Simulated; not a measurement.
# Ba3SbBr3, PBE: a self-consistent calculation at fixed positions

Program: an electronic-structure code (development build), plane waves with its own PAW datasets. The cell is a known structure type with other elements put in, then strained and with its atoms displaced. It was generated, and needn't be a real material.

## Input

Lengths are in Å, energies in eV and positions fractional. Keys for the starting density, mixing and convergence are left out.

```yaml
crystal:
  lattice:
    - [6.293597, 0.022521, -0.280029]
    - [0.022521, 6.246132, -0.048313]
    - [-0.280029, -0.048313, 6.392643]
  atoms:
    - { symbol: Ba, position: [0.509764, 0.495619, 0.939972] }
    - { symbol: Ba, position: [0.987509, 0.474685, 0.482148] }
    - { symbol: Ba, position: [0.561884, 0.010488, 0.499756] }
    - { symbol: Sb, position: [0.51174, 0.460811, 0.454923] }
    - { symbol: Br, position: [0.52601, 0.912074, 0.002686] }
    - { symbol: Br, position: [0.924697, 0.488483, 0.017625] }
    - { symbol: Br, position: [0.054255, 0.052305, 0.460717] }
kpoints:
  mp_grid: { grid: [3, 3, 3], shift: [0.0, 0.0, 0.5] }
magnetization:
  spin_polarized: false
scf:
  occupations: { method: fermi_dirac }
  lower_state_search: "off"
hamiltonian:
  pseudopotentials: { kind: paw }
  xc: pbe
basis:
  ecutwfc: 420
```

## Result

- Free energy: -32690.9868 eV per cell, -4670.1410 eV per atom (its zero depends on the PAW datasets)
- Energy extrapolated to zero smearing: -32690.9836 eV per cell
- Valence electrons: 66
- k-points at the start of the run: 14
- Spin: not polarised

Electrons near each atom are the smooth valence density's integral over a sphere (radii in Å: Ba 1.40, Sb 1.40, Br 1.40). The spheres may overlap, only waves up to 11 Å⁻¹ are summed, and the values aren't ionic charges.

| Atom | Electrons |
|---|---|
| Ba 1 | 7.61 |
| Ba 2 | 7.53 |
| Ba 3 | 7.48 |
| Sb 4 | 13.46 |
| Br 5 | 6.22 |
| Br 6 | 6.24 |
| Br 7 | 6.22 |

Long-wave Fourier components of the smooth valence density, as its integral over the cell times exp(-iG·r), in electrons:

| h k l | d, Å | Re | Im |
|---|---|---|---|
| 0 0 1 | 6.373 | -14.9 | -4.06 |
| 1 0 0 | 6.275 | -15.4 | 6.53 |
| 0 1 0 | 6.245 | -15.7 | -4.39 |
| 1 0 -1 | 4.682 | 0.45 | 2.54 |
| 0 1 -1 | 4.494 | 1.65 | 6.65 |
| 1 1 0 | 4.441 | 1.89 | -4.34 |
| 0 1 1 | 4.428 | -0.75 | 8.61 |
| 1 -1 0 | 4.413 | 2.52 | -0.72 |
| 1 0 1 | 4.287 | 0.80 | 0.33 |
| 1 1 -1 | 3.775 | -6.38 | -3.21 |
| 1 -1 -1 | 3.719 | -5.58 | 2.96 |
| 1 -1 1 | 3.544 | -7.14 | 0.95 |
| 1 1 1 | 3.525 | -6.92 | -4.81 |
| 0 0 2 | 3.187 | 27.8 | 9.15 |

This state isn't known to be the ground state.
